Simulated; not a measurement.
# RhLiO2, PBE with spin-orbit coupling: a self-consistent calculation at fixed positions

Program: an electronic-structure code (development build), plane waves with its own PAW datasets. The cell is strained, with displaced atoms. It was generated, and needn't be a real material.

## Input

Lengths are in Å, energies in eV and positions fractional. Keys for the starting density, mixing and convergence are left out.

```yaml
crystal:
  lattice:
    - [2.982117, 0.020572, 0.008624]
    - [-1.473242, 2.614343, -0.01689]
    - [-1.471508, 0.841665, 4.876094]
  atoms:
    - { symbol: Rh, position: [0.015908, 0.010113, 0.003392] }
    - { symbol: Li, position: [0.47477, 0.523067, 0.495513] }
    - { symbol: O, position: [0.249707, 0.760321, 0.746592] }
    - { symbol: O, position: [0.784534, 0.244381, 0.262573] }
kpoints:
  mp_grid: { grid: [7, 7, 4], shift: [0.0, 0.0, 0.0] }
magnetization:
  noncollinear: true
  spin_orbit: true
scf:
  occupations: { method: fermi_dirac }
hamiltonian:
  pseudopotentials: { kind: paw_fr }
  xc: pbe
basis:
  ecutwfc: 420
```

## Result

- Free energy: -7743.8452 eV per cell, -1935.9613 eV per atom (its zero depends on the PAW datasets)
- Energy extrapolated to zero smearing: -7743.8427 eV per cell
- Valence electrons: 32
- k-points at the start of the run: 99
- Spin: spinor wavefunctions, with every site's spin moment under 0.01 μB

Electrons near each atom are the smooth valence density's integral over a sphere (radii in Å: Rh 1.40, Li 1.40, O 0.95). The spheres may overlap, only waves up to 11 Å⁻¹ are summed, and the values aren't ionic charges.

| Atom | Electrons |
|---|---|
| Rh 1 | 16.33 |
| Li 2 | 3.43 |
| O 3 | 5.61 |
| O 4 | 5.63 |

Long-wave Fourier components of the smooth valence density, as the integral over the cell of the density times exp(-iG·r), in electrons:

| h k l | d, Å | Re | Im |
|---|---|---|---|
| 0 0 1 | 4.884 | 11.0 | -0.35 |
| 0 1 0 | 2.587 | 7.96 | -0.34 |
| 1 0 0 | 2.568 | 8.33 | -1.29 |
| 1 -1 -1 | 2.534 | 6.59 | -0.57 |
| 0 1 1 | 2.463 | 2.84 | -0.62 |
| 1 0 -1 | 2.457 | 2.86 | 0.14 |
| 0 0 2 | 2.442 | 2.96 | 0.16 |
| 1 -1 0 | 2.439 | 2.89 | 0.90 |
| 0 1 -1 | 2.143 | 15.4 | -0.49 |
| 1 0 1 | 2.125 | 15.0 | -1.46 |
| 1 -1 -2 | 2.099 | 15.0 | 0.20 |
| 1 0 -2 | 1.948 | 4.98 | -0.53 |
| 0 1 2 | 1.946 | 5.30 | -0.57 |
| 1 -1 1 | 1.945 | 6.28 | -1.01 |

This state isn't known to be the ground state.
